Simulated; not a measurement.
# Se8Ga2S3Na, PBE: a self-consistent calculation at fixed positions

Program: an electronic-structure code (development build), plane waves with its own PAW datasets. The cell is a known structure type with other elements put in, at an estimated volume. It was generated, and needn't be a real material.

## Input

Lengths are in Å, energies in eV and positions fractional. Keys for the starting density, mixing and convergence are left out.

```yaml
crystal:
  lattice:
    - [8.007099, 0.0, 0.0]
    - [-4.00355, 6.934352, 0.0]
    - [0.0, 0.0, 6.453406]
  atoms:
    - { symbol: Se, position: [0.33333, 0.66667, 0.76685] }
    - { symbol: Se, position: [0.66667, 0.33333, 0.23315] }
    - { symbol: Se, position: [0.65026, 0.82513, 0.23565] }
    - { symbol: Se, position: [0.17487, 0.82513, 0.23565] }
    - { symbol: Se, position: [0.17487, 0.34974, 0.23565] }
    - { symbol: Se, position: [0.82513, 0.65026, 0.76435] }
    - { symbol: Se, position: [0.82513, 0.17487, 0.76435] }
    - { symbol: Se, position: [0.34974, 0.17487, 0.76435] }
    - { symbol: Ga, position: [0.33333, 0.66667, 0.39265] }
    - { symbol: Ga, position: [0.66667, 0.33333, 0.60735] }
    - { symbol: S, position: [0.5, 0.0, 0.0] }
    - { symbol: S, position: [0.0, 0.5, 0.0] }
    - { symbol: S, position: [0.5, 0.5, 0.0] }
    - { symbol: Na, position: [0.0, 0.0, 0.5] }
kpoints:
  mp_grid: { grid: [3, 3, 3], shift: [0.0, 0.0, 0.5] }
magnetization:
  spin_polarized: false
scf:
  occupations: { method: fermi_dirac }
  lower_state_search: "off"
hamiltonian:
  pseudopotentials: { kind: paw }
  xc: pbe
basis:
  ecutwfc: 420
```

## Result

- Free energy: -55510.8688 eV per cell, -3965.0621 eV per atom (its zero depends on the PAW datasets)
- Energy extrapolated to zero smearing: -55510.7302 eV per cell
- Valence electrons: 181
- k-points at the start of the run: 7
- Spin: not polarised

Electrons near each atom are the smooth valence density's integral over a sphere (radii in Å: Se 1.40, Ga 1.40, S 1.32, Na 1.40). The spheres may overlap, only waves up to 11 Å⁻¹ are summed, and the values aren't ionic charges.

| Atom | Electrons |
|---|---|
| Se 1 | 14.84 |
| Se 2 | 14.84 |
| Se 3 | 14.85 |
| Se 4 | 14.85 |
| Se 5 | 14.85 |
| Se 6 | 14.85 |
| Se 7 | 14.85 |
| Se 8 | 14.85 |
| Ga 9 | 12.19 |
| Ga 10 | 12.19 |
| S 11 | 4.94 |
| S 12 | 4.94 |
| S 13 | 4.94 |
| Na 14 | 8.26 |

Long-wave Fourier components of the smooth valence density, as its integral over the cell times exp(-iG·r), in electrons:

| h k l | d, Å | Re | Im |
|---|---|---|---|
| 1 0 0 | 6.934 | -13.9 | 0.00 |
| 1 -1 0 | 6.934 | -13.9 | 0.00 |
| 0 1 0 | 6.934 | -13.9 | 0.00 |
| 0 0 1 | 6.453 | -0.77 | 0.00 |
| 0 1 1 | 4.724 | 10.7 | 0.00 |
| 0 1 -1 | 4.724 | -18.6 | 0.00 |
| 1 0 1 | 4.724 | -18.6 | 0.00 |
| 1 0 -1 | 4.724 | 10.7 | 0.00 |
| 1 -1 1 | 4.724 | 10.7 | 0.00 |
| 1 -1 -1 | 4.724 | -18.6 | 0.00 |
| 2 -1 0 | 4.003 | 24.8 | 0.00 |
| 1 1 0 | 4.003 | 24.8 | 0.00 |
| 1 -2 0 | 4.003 | 24.8 | 0.00 |
| 2 0 0 | 3.467 | -40.3 | 0.00 |

This state isn't known to be the ground state.
